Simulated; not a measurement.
# Ge2Cl4, a composed functional: a self-consistent calculation at fixed positions

Program: an electronic-structure code (development build), plane waves with its own PAW datasets. The cell is a known structure type with other elements put in, at an estimated volume. It was generated, and needn't be a real material.

## Input

Lengths are in Å, energies in eV and positions fractional. Keys for the starting density, mixing and convergence are left out.

```yaml
crystal:
  lattice:
    - [5.943185, 0.0, 0.0]
    - [0.0, 5.943185, 0.0]
    - [0.0, 0.0, 3.95947]
  atoms:
    - { symbol: Ge, position: [0.0, 0.0, 0.0] }
    - { symbol: Ge, position: [0.5, 0.5, 0.5] }
    - { symbol: Cl, position: [0.303, 0.303, 0.0] }
    - { symbol: Cl, position: [0.197, 0.803, 0.5] }
    - { symbol: Cl, position: [0.697, 0.697, 0.0] }
    - { symbol: Cl, position: [0.803, 0.197, 0.5] }
kpoints:
  mp_grid: { grid: [3, 3, 5], shift: [0.5, 0.5, 0.5] }
magnetization:
  spin_polarized: false
scf:
  occupations: { method: fermi_dirac, width: 0.1469 }
  lower_state_search: "off"
hamiltonian:
  pseudopotentials: { kind: paw }
  xc: { exchange: { rpbe: 0.49, pbe: 0.51 }, correlation: vwn5 }
basis:
  ecutwfc: 420
```

## Result

- Free energy: -13070.4470 eV per cell, -2178.4078 eV per atom (its zero depends on the PAW datasets)
- Energy extrapolated to zero smearing: -13070.4469 eV per cell
- Valence electrons: 56
- k-points at the start of the run: 9
- Spin: not polarised

Electrons near each atom are the smooth valence density's integral over a sphere (radii in Å: Ge 1.40, Cl 1.28). The spheres may overlap, only waves up to 11 Å⁻¹ are summed, and the values aren't ionic charges.

| Atom | Electrons |
|---|---|
| Ge 1 | 12.54 |
| Ge 2 | 12.54 |
| Cl 3 | 6.30 |
| Cl 4 | 6.30 |
| Cl 5 | 6.30 |
| Cl 6 | 6.30 |

Long-wave Fourier components of the smooth valence density, as its integral over the cell times exp(-iG·r), in electrons:

| h k l | d, Å | Re | Im |
|---|---|---|---|
| 1 1 0 | 4.202 | 24.2 | 0.00 |
| 1 -1 0 | 4.202 | 24.2 | 0.00 |
| 0 1 1 | 3.295 | 14.8 | 0.00 |
| 0 1 -1 | 3.295 | 14.8 | 0.00 |
| 1 0 1 | 3.295 | 14.8 | 0.00 |
| 1 0 -1 | 3.295 | 14.8 | 0.00 |
| 0 2 0 | 2.972 | 8.16 | 0.00 |
| 2 0 0 | 2.972 | 8.16 | 0.00 |
| 1 1 1 | 2.882 | -12.0 | 0.00 |
| 1 1 -1 | 2.882 | -12.0 | 0.00 |
| 1 -1 1 | 2.882 | 12.0 | 0.00 |
| 1 -1 -1 | 2.882 | 12.0 | 0.00 |
| 1 2 0 | 2.658 | 6.86 | 0.00 |
| 1 -2 0 | 2.658 | -6.86 | 0.00 |

This state isn't known to be the ground state.
